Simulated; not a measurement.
# LaSi2Co2, PBE +U: a self-consistent calculation at fixed positions

Program: an electronic-structure code (development build), plane waves with its own PAW datasets. The cell is strained, with displaced atoms. It was generated, and needn't be a real material.

## Input

Lengths are in Å, energies in eV and positions fractional. Keys for the starting density, mixing and convergence are left out.

```yaml
crystal:
  lattice:
    - [0.044552, 3.949976, 0.027654]
    - [3.986354, 0.044552, 0.064518]
    - [1.934525, 1.962577, -4.84432]
  atoms:
    - { symbol: La, position: [0.01048, 0.998338, 0.005977] }
    - { symbol: Si, position: [0.363862, 0.38558, 0.245108] }
    - { symbol: Si, position: [0.628969, 0.627337, 0.761918] }
    - { symbol: Co, position: [0.750017, 0.241862, 0.509186], spin: 3.0 }
    - { symbol: Co, position: [0.249981, 0.757836, 0.492965], spin: 3.0 }
kpoints:
  mp_grid: { grid: [5, 5, 4], shift: [0.0, 0.0, 0.0] }
magnetization:
  spin_polarized: true
scf:
  occupations: { method: fermi_dirac }
hamiltonian:
  pseudopotentials: { kind: paw }
  xc: pbe
  hubbard:
    sites: [{ species: Co, l: d, u_eff: 1.64 }]
    projectors: all-electron-ortho-atomic
basis:
  ecutwfc: 420
```

## Result

- Free energy: -17774.6823 eV per cell, -3554.9365 eV per atom (its zero depends on the PAW datasets)
- Energy extrapolated to zero smearing: -17774.6231 eV per cell
- Valence electrons: 53
- k-points at the start of the run: 51
- Spin: collinear, with every site's spin moment under 0.01 μB

Electrons near each atom are the smooth valence density's integral over a sphere (radii in Å: La 1.40, Si 1.40, Co 1.39). The spheres may overlap, only waves up to 11 Å⁻¹ are summed, and the values aren't ionic charges.

| Atom | Electrons |
|---|---|
| La 1 | 8.39 |
| Si 2 | 3.81 |
| Si 3 | 3.77 |
| Co 4 | 16.94 |
| Co 5 | 16.95 |

Long-wave Fourier components of the smooth valence density, as its integral over the cell times exp(-iG·r), in electrons:

| h k l | d, Å | Re | Im |
|---|---|---|---|
| 0 0 1 | 4.888 | -22.6 | -0.08 |
| 0 1 0 | 3.732 | 4.39 | 0.17 |
| 1 0 0 | 3.679 | 3.13 | -0.42 |
| 0 1 1 | 3.648 | 2.96 | 0.02 |
| 1 0 1 | 3.644 | 1.30 | -0.56 |
| 1 1 1 | 2.836 | -19.2 | -0.27 |
| 1 -1 0 | 2.774 | -19.1 | -0.11 |
| 0 1 -1 | 2.564 | 1.40 | 0.10 |
| 1 0 -1 | 2.530 | 4.83 | -0.04 |
| 1 0 2 | 2.497 | 5.68 | -0.43 |
| 1 1 0 | 2.489 | 25.3 | -0.12 |
| 0 1 2 | 2.483 | 2.21 | -0.22 |
| 0 0 2 | 2.444 | 23.7 | -0.45 |
| 1 -1 1 | 2.426 | 24.8 | -0.45 |

This state isn't known to be the ground state.
